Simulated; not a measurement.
# LaF, r2SCANh: a self-consistent calculation at fixed positions

Program: an electronic-structure code (development build), plane waves with its own PAW datasets. The cell is a known structure type with other elements put in, then strained and with its atoms displaced. It was generated, and needn't be a real material.

## Input

Lengths are in Å, energies in eV and positions fractional. Keys for the starting density, mixing and convergence are left out.

```yaml
crystal:
  lattice:
    - [1.902004, 3.08354, -0.035098]
    - [-1.63296, 2.928207, -0.047064]
    - [0.012281, -0.048684, 3.838425]
  atoms:
    - { symbol: La, position: [0.309076, 0.250752, 0.505546] }
    - { symbol: F, position: [0.071195, 0.972996, 0.990329] }
kpoints:
  mp_grid: { grid: [4, 4, 3], shift: [0, 0, 0] }
magnetization:
  spin_polarized: false
scf:
  occupations: { method: fermi_dirac }
hamiltonian:
  pseudopotentials: { kind: paw }
  xc: r2scanh
basis:
  ecutwfc: 500
```

## Result

The hybrid ran on the mesh above. Its free energy and density were then corrected to a 6×6×5 mesh, by adding the change that an r2SCAN run showed between the two meshes.

- Free energy: -7075.9220 eV per cell, -3537.9610 eV per atom (its zero depends on the PAW datasets)
- Valence electrons: 18
- k-points at the start of the run: 26
- Spin: not polarised

Electrons near each atom are the smooth valence density's integral over a sphere (radii in Å: La 1.40, F 0.96). The spheres may overlap, only waves up to 11 Å⁻¹ are summed, and the values aren't ionic charges.

| Atom | Electrons |
|---|---|
| La 1 | 8.34 |
| F 2 | 6.74 |

Long-wave Fourier components of the smooth valence density, as its integral over the cell times exp(-iG·r), in electrons:

| h k l | d, Å | Re | Im |
|---|---|---|---|
| 0 0 1 | 3.837 | 0.04 | 0.58 |
| 1 0 0 | 3.163 | 3.50 | -6.36 |
| 1 1 0 | 2.996 | 1.66 | -0.23 |
| 0 1 0 | 2.927 | 5.23 | -2.78 |
| 1 0 -1 | 2.449 | 5.17 | 0.04 |
| 1 0 1 | 2.433 | 5.54 | 0.46 |
| 1 1 -1 | 2.393 | 6.77 | -2.34 |
| 0 1 -1 | 2.350 | 4.68 | 2.81 |
| 1 1 1 | 2.332 | 6.65 | -1.87 |
| 0 1 1 | 2.305 | 4.65 | 3.20 |
| 0 0 2 | 1.919 | 5.19 | 0.38 |
| 2 1 0 | 1.808 | 3.27 | -1.69 |
| 1 -1 0 | 1.762 | 3.55 | -2.29 |
| 1 2 0 | 1.675 | 3.36 | 0.15 |

This state isn't known to be the ground state.
